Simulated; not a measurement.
# F, a composed functional: a self-consistent calculation at fixed positions

Program: an electronic-structure code (development build), plane waves with its own PAW datasets. The system is an isolated atom, molecule or cluster in a periodic box.

## Input

Lengths are in Å, energies in eV and positions fractional. Keys for the starting density, mixing and convergence are left out.

```yaml
crystal:
  lattice:
    - [10.687977, 0.0, 0.0]
    - [0.0, 8.560124, 0.0]
    - [0.0, 0.0, 8.859799]
  atoms:
    - { symbol: F, position: [0.953624, 0.368985, 0.601091] }
kpoints:
  mp_grid: { grid: [1, 1, 1], shift: [0.0, 0.0, 0.0] }
magnetization:
  spin_polarized: false
scf:
  occupations: { method: gaussian, width: 0.0138 }
  lower_state_search: "off"
hamiltonian:
  pseudopotentials: { kind: paw }
  xc:
    exchange: { pbe: { weight: 1.0, kappa: 0.931, mu: 0.1493 } }
    correlation: lda
basis:
  ecutwfc: 420
```

## Result

- Free energy: -806.7473 eV per cell, -806.7473 eV per atom (its zero depends on the PAW datasets)
- Energy extrapolated to zero smearing: -806.7400 eV per cell
- Valence electrons: 7
- k-points at the start of the run: 1
- Spin: not polarised

Electrons near each atom are the smooth valence density's integral over a sphere (radii in Å: F 0.96). The spheres may overlap, only waves up to 11 Å⁻¹ are summed, and the values aren't ionic charges.

| Atom | Electrons |
|---|---|
| F 1 | 6.24 |

Long-wave Fourier components of the smooth valence density, as its integral over the cell times exp(-iG·r), in electrons:

| h k l | d, Å | Re | Im |
|---|---|---|---|
| 1 0 0 | 10.688 | 6.54 | 1.96 |
| 0 0 1 | 8.860 | -5.44 | 4.01 |
| 0 1 0 | 8.560 | -4.58 | -4.94 |
| 1 0 1 | 6.821 | -6.21 | 2.22 |
| 1 0 -1 | 6.821 | -3.96 | -5.28 |
| 1 1 0 | 6.681 | -2.90 | -5.91 |
| 1 -1 0 | 6.681 | -5.67 | 3.34 |
| 0 1 1 | 6.156 | 6.40 | 1.22 |
| 0 1 -1 | 6.156 | 0.73 | 6.47 |
| 2 0 0 | 5.344 | 5.31 | 3.50 |
| 1 1 1 | 5.335 | 5.64 | 2.93 |
| 1 1 -1 | 5.335 | -1.13 | 6.26 |
| 1 -1 1 | 5.335 | 2.50 | -5.85 |
| 1 -1 -1 | 5.335 | 6.32 | 0.66 |

This state isn't known to be the ground state.
